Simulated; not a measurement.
# La2Fe2As2O2, PBE: a self-consistent calculation at fixed positions

Program: an electronic-structure code (development build), plane waves with its own PAW datasets. The cell is disordered. It was generated, and needn't be a real material.

## Input

Lengths are in Å, energies in eV and positions fractional. Keys for the starting density, mixing and convergence are left out.

```yaml
crystal:
  lattice:
    - [5.973993, 0.483048, 0.148944]
    - [-0.229118, 4.831937, 1.232714]
    - [-0.045687, 0.204633, 5.62116]
  atoms:
    - { symbol: La, position: [0.724234, 0.179729, 0.310085] }
    - { symbol: La, position: [0.200631, 0.562778, 0.356135] }
    - { symbol: Fe, position: [0.645524, 0.585994, 0.617889] }
    - { symbol: Fe, position: [0.588403, 0.900989, 0.913818] }
    - { symbol: As, position: [0.938814, 0.20441, 0.782932] }
    - { symbol: As, position: [0.36875, 0.343144, 0.930686] }
    - { symbol: O, position: [0.052008, 0.551415, 0.906941] }
    - { symbol: O, position: [0.116515, 0.095716, 0.119963] }
kpoints:
  mp_grid: { grid: [3, 4, 4], shift: [0.5, 0.5, 0.0] }
magnetization:
  spin_polarized: false
scf:
  occupations: { method: fermi_dirac }
  lower_state_search: "off"
hamiltonian:
  pseudopotentials: { kind: paw }
  xc: pbe
basis:
  ecutwfc: 420
```

## Result

- Free energy: -32305.2314 eV per cell, -4038.1539 eV per atom (its zero depends on the PAW datasets)
- Energy extrapolated to zero smearing: -32305.0504 eV per cell
- Valence electrons: 96
- k-points at the start of the run: 24
- Spin: not polarised

Electrons near each atom are the smooth valence density's integral over a sphere (radii in Å: La 1.40, Fe 1.40, As 1.40, O 0.95). The spheres may overlap, only waves up to 11 Å⁻¹ are summed, and the values aren't ionic charges.

| Atom | Electrons |
|---|---|
| La 1 | 8.28 |
| La 2 | 8.18 |
| Fe 3 | 15.52 |
| Fe 4 | 15.31 |
| As 5 | 14.10 |
| As 6 | 14.23 |
| O 7 | 5.50 |
| O 8 | 5.60 |

Long-wave Fourier components of the smooth valence density, as its integral over the cell times exp(-iG·r), in electrons:

| h k l | d, Å | Re | Im |
|---|---|---|---|
| 1 0 0 | 5.991 | -7.41 | 9.32 |
| 0 0 1 | 5.396 | 17.1 | 21.3 |
| 0 1 0 | 4.786 | -8.18 | -12.1 |
| 0 1 1 | 4.219 | 14.6 | -15.1 |
| 1 0 1 | 4.028 | -14.2 | -15.5 |
| 1 0 -1 | 3.991 | 9.01 | -6.88 |
| 1 1 0 | 3.803 | -4.54 | -4.47 |
| 1 -1 0 | 3.678 | 8.26 | 21.3 |
| 1 1 1 | 3.512 | -2.39 | 4.45 |
| 1 -1 -1 | 3.390 | 8.90 | 0.62 |
| 0 1 -1 | 3.165 | 11.4 | -3.75 |
| 2 0 0 | 2.995 | 5.63 | -15.1 |
| 1 1 -1 | 2.819 | -26.0 | 16.3 |
| 1 -1 1 | 2.779 | -9.08 | 16.9 |

This state isn't known to be the ground state.
